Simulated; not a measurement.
# P2Mo2Ca2, a composed functional +U: a self-consistent calculation at fixed positions

Program: an electronic-structure code (development build), plane waves with its own PAW datasets. The cell is a known structure type with other elements put in, then strained and with its atoms displaced. It was generated, and needn't be a real material.

## Input

Lengths are in Å, energies in eV and positions fractional. Keys for the starting density, mixing and convergence are left out.

```yaml
crystal:
  lattice:
    - [4.229614, -0.031123, 0.033953]
    - [-2.141761, 3.700775, -0.027324]
    - [0.062948, -0.022152, 7.697503]
  atoms:
    - { symbol: P, position: [0.279541, 0.66919, 0.7401] }
    - { symbol: P, position: [0.653581, 0.337162, 0.242702] }
    - { symbol: Mo, position: [0.303738, 0.652479, 0.234044] }
    - { symbol: Mo, position: [0.645538, 0.284961, 0.728962] }
    - { symbol: Ca, position: [0.057986, 0.013905, 0.00942] }
    - { symbol: Ca, position: [0.985113, 0.953892, 0.510981] }
kpoints:
  mp_grid: { grid: [5, 5, 3], shift: [0.0, 0.0, 0.0] }
magnetization:
  spin_polarized: false
scf:
  occupations: { method: fermi_dirac }
  lower_state_search: "off"
hamiltonian:
  pseudopotentials: { kind: paw }
  xc: { exchange: r2scan, correlation: pbe }
  hubbard:
    projectors: all-electron-ortho-atomic
    sites: [{ species: Mo, l: d, u_eff: 3.29 }]
basis:
  ecutwfc: 500
```

## Result

- Free energy: -15088.1996 eV per cell, -2514.6999 eV per atom (its zero depends on the PAW datasets)
- Energy extrapolated to zero smearing: -15088.1496 eV per cell
- Valence electrons: 58
- k-points at the start of the run: 38
- Spin: not polarised

Electrons near each atom are the smooth valence density's integral over a sphere (radii in Å: P 1.39, Mo 1.40, Ca 1.40). The spheres may overlap, only waves up to 11 Å⁻¹ are summed, and the values aren't ionic charges.

| Atom | Electrons |
|---|---|
| P 1 | 4.96 |
| P 2 | 4.84 |
| Mo 3 | 12.79 |
| Mo 4 | 12.88 |
| Ca 5 | 8.59 |
| Ca 6 | 8.60 |

Eigenvalues of the Hubbard occupation matrices (for one spin):

- Mo 3 4d: 0.19 0.38 0.60 0.82 0.88
- Mo 4 4d: 0.21 0.52 0.54 0.75 0.91

Long-wave Fourier components of the smooth valence density, as its integral over the cell times exp(-iG·r), in electrons:

| h k l | d, Å | Re | Im |
|---|---|---|---|
| 0 0 1 | 7.697 | -0.47 | 0.05 |
| 0 0 2 | 3.848 | -10.8 | -6.85 |
| 1 -1 0 | 3.691 | -1.78 | -3.47 |
| 0 1 0 | 3.685 | 2.83 | -0.17 |
| 1 0 0 | 3.645 | 1.92 | -3.50 |
| 1 -1 1 | 3.350 | 10.3 | -0.36 |
| 0 1 -1 | 3.331 | -11.3 | -3.85 |
| 0 1 1 | 3.317 | 11.3 | 2.50 |
| 1 0 1 | 3.309 | -10.9 | -5.70 |
| 1 -1 -1 | 3.307 | -9.79 | 2.21 |
| 1 0 -1 | 3.280 | 10.8 | -2.79 |
| 1 -1 2 | 2.687 | 19.0 | -1.47 |
| 0 1 -2 | 2.669 | 16.9 | 1.76 |
| 1 0 2 | 2.661 | 16.8 | 0.46 |

A later search on this cell and these settings reached a state 2.4 meV per atom lower, so the state above isn't the ground state.
